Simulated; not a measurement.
# Se4Os2, PBE +U: a self-consistent calculation at fixed positions

Program: an electronic-structure code (development build), plane waves with its own PAW datasets. The cell is a known structure type with other elements put in, at an estimated volume. It was generated, and needn't be a real material.

## Input

Lengths are in Å, energies in eV and positions fractional. Keys for the starting density, mixing and convergence are left out.

```yaml
crystal:
  lattice:
    - [5.98863613, 0.0, 0.0]
    - [0.0, 5.98863613, 0.0]
    - [0.0, 0.0, 4.23538038]
  atoms:
    - { symbol: Se, position: [0.313, 0.313, 0.0], spin: 0.0 }
    - { symbol: Se, position: [0.187, 0.813, 0.5], spin: 0.0 }
    - { symbol: Se, position: [0.687, 0.687, 0.0], spin: 0.0 }
    - { symbol: Se, position: [0.813, 0.187, 0.5], spin: 0.0 }
    - { symbol: Os, position: [0.0, 0.0, 0.0], spin: 2.0 }
    - { symbol: Os, position: [0.5, 0.5, 0.5], spin: 2.0 }
kpoints:
  mp_grid: { grid: [3, 3, 4], shift: [0.5, 0.5, 0.0] }
magnetization:
  spin_polarized: true
scf:
  occupations: { method: fermi_dirac, width: 0.0522 }
  lower_state_search: full
hamiltonian:
  pseudopotentials: { kind: paw }
  xc: pbe
  hubbard:
    projectors: all-electron-ortho-atomic
    sites:
      - { species: Os, l: d, u_eff: 3.54 }
      - { species: Se, l: p, u_eff: 0.0 }
    v: [{ species: [Os, Se], l: [d, p], v: 0.64, r_cut: 3.173 }]
basis:
  ecutwfc: 420
```

## Result

- Free energy: -44638.5870 eV per cell, -7439.7645 eV per atom (its zero depends on the PAW datasets)
- Energy extrapolated to zero smearing: -44638.5666 eV per cell
- Valence electrons: 96
- k-points at the start of the run: 19 (the crystal's symmetry wasn't imposed)
- Spin: collinear
- Total spin moment of the cell: about 0.0 μB

Electrons near each atom are the smooth valence density's integral over a sphere (radii in Å: Se 1.40, Os 1.40). The spheres may overlap, only waves up to 11 Å⁻¹ are summed, and the values aren't ionic charges. The spin moments are the program's own, from other spheres that don't overlap.

| Atom | Electrons | Spin moment, μB |
|---|---|---|
| Se 1 | 14.92 | 0.03 |
| Se 2 | 14.92 | -0.03 |
| Se 3 | 14.92 | 0.03 |
| Se 4 | 14.92 | -0.03 |
| Os 5 | 14.55 | -0.67 |
| Os 6 | 14.55 | 0.67 |

Long-wave Fourier components of the smooth valence density, as its integral over the cell times exp(-iG·r), in electrons:

| h k l | d, Å | Re | Im |
|---|---|---|---|
| 1 1 0 | 4.235 | 31.1 | 0.00 |
| 1 -1 0 | 4.235 | 31.1 | 0.00 |
| 0 1 1 | 3.458 | 2.38 | 0.00 |
| 0 1 -1 | 3.458 | 2.38 | 0.00 |
| 1 0 1 | 3.458 | 2.38 | 0.00 |
| 1 0 -1 | 3.458 | 2.38 | 0.00 |
| 1 1 1 | 2.995 | -36.7 | 0.00 |
| 1 1 -1 | 2.995 | -36.7 | 0.00 |
| 1 -1 1 | 2.995 | 36.7 | 0.00 |
| 1 -1 -1 | 2.995 | 36.7 | 0.00 |
| 0 2 0 | 2.994 | -12.2 | 0.00 |
| 2 0 0 | 2.994 | -12.2 | 0.00 |
| 1 2 0 | 2.678 | 26.3 | 0.00 |
| 1 -2 0 | 2.678 | -26.3 | 0.00 |

This state isn't known to be the ground state.
